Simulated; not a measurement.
# Au3Sr2O8, PBE: a self-consistent calculation at fixed positions

Program: an electronic-structure code (development build), plane waves with its own PAW datasets. The cell is a crystal's, with a point defect. It was generated, and needn't be a real material.

## Input

Lengths are in Å, energies in eV and positions fractional. Keys for the starting density, mixing and convergence are left out.

```yaml
crystal:
  lattice:
    - [-0.048184, 6.361524, -0.082768]
    - [6.264307, -0.048184, -0.002869]
    - [3.110421, 3.22475, -5.137002]
  atoms:
    - { symbol: Au, position: [0.499983, 0.487684, 0.998435] }
    - { symbol: Au, position: [0.994277, 0.495138, 0.002733] }
    - { symbol: Au, position: [0.995269, 0.997551, 0.498826] }
    - { symbol: Sr, position: [0.361357, 0.108573, 0.761902] }
    - { symbol: Sr, position: [0.62736, 0.876304, 0.235879] }
    - { symbol: O, position: [0.349053, 0.468198, 0.359653] }
    - { symbol: O, position: [0.970398, 0.295531, 0.843457] }
    - { symbol: O, position: [0.790436, 0.214011, 0.348353] }
    - { symbol: O, position: [0.661812, 0.841138, 0.852888] }
    - { symbol: O, position: [0.655478, 0.551983, 0.638221] }
    - { symbol: O, position: [0.047635, 0.703071, 0.137563] }
    - { symbol: O, position: [0.187124, 0.811419, 0.64259] }
    - { symbol: O, position: [0.312758, 0.16505, 0.157446] }
kpoints:
  mp_grid: { grid: [4, 4, 4], shift: [0.0, 0.0, 0.5] }
magnetization:
  spin_polarized: false
scf:
  occupations: { method: fermi_dirac, width: 0.0698 }
  lower_state_search: "off"
hamiltonian:
  pseudopotentials: { kind: paw }
  xc: pbe
basis:
  ecutwfc: 420
```

## Result

- Free energy: -51066.0202 eV per cell, -3928.1554 eV per atom (its zero depends on the PAW datasets)
- Energy extrapolated to zero smearing: -51065.8977 eV per cell
- Valence electrons: 125
- k-points at the start of the run: 32
- Spin: not polarised

Electrons near each atom are the smooth valence density's integral over a sphere (radii in Å: Au 1.40, Sr 1.40, O 0.95). The spheres may overlap, only waves up to 11 Å⁻¹ are summed, and the values aren't ionic charges.

| Atom | Electrons |
|---|---|
| Au 1 | 18.37 |
| Au 2 | 18.25 |
| Au 3 | 18.07 |
| Sr 4 | 8.03 |
| Sr 5 | 8.00 |
| O 6 | 5.42 |
| O 7 | 5.46 |
| O 8 | 5.64 |
| O 9 | 5.65 |
| O 10 | 5.47 |
| O 11 | 5.49 |
| O 12 | 5.63 |
| O 13 | 5.77 |

Long-wave Fourier components of the smooth valence density, as its integral over the cell times exp(-iG·r), in electrons:

| h k l | d, Å | Re | Im |
|---|---|---|---|
| 1 0 1 | 5.459 | -9.16 | 0.12 |
| 0 1 1 | 5.338 | -40.3 | -0.41 |
| 0 1 0 | 5.333 | -9.66 | -0.64 |
| 1 0 0 | 5.332 | 8.97 | 0.02 |
| 0 0 1 | 5.093 | 16.0 | -0.25 |
| 1 -1 0 | 4.497 | 14.4 | -1.02 |
| 1 1 1 | 4.429 | -14.1 | -0.86 |
| 1 -1 1 | 3.401 | -6.42 | 0.36 |
| 1 1 2 | 3.374 | 22.9 | 3.67 |
| 1 -1 -1 | 3.342 | -19.2 | -0.83 |
| 1 1 0 | 3.311 | 4.98 | -1.04 |
| 2 0 1 | 3.180 | 23.8 | 0.76 |
| 0 2 1 | 3.132 | 2.74 | 3.25 |
| 1 0 2 | 3.029 | 7.83 | -0.81 |

This state isn't known to be the ground state.
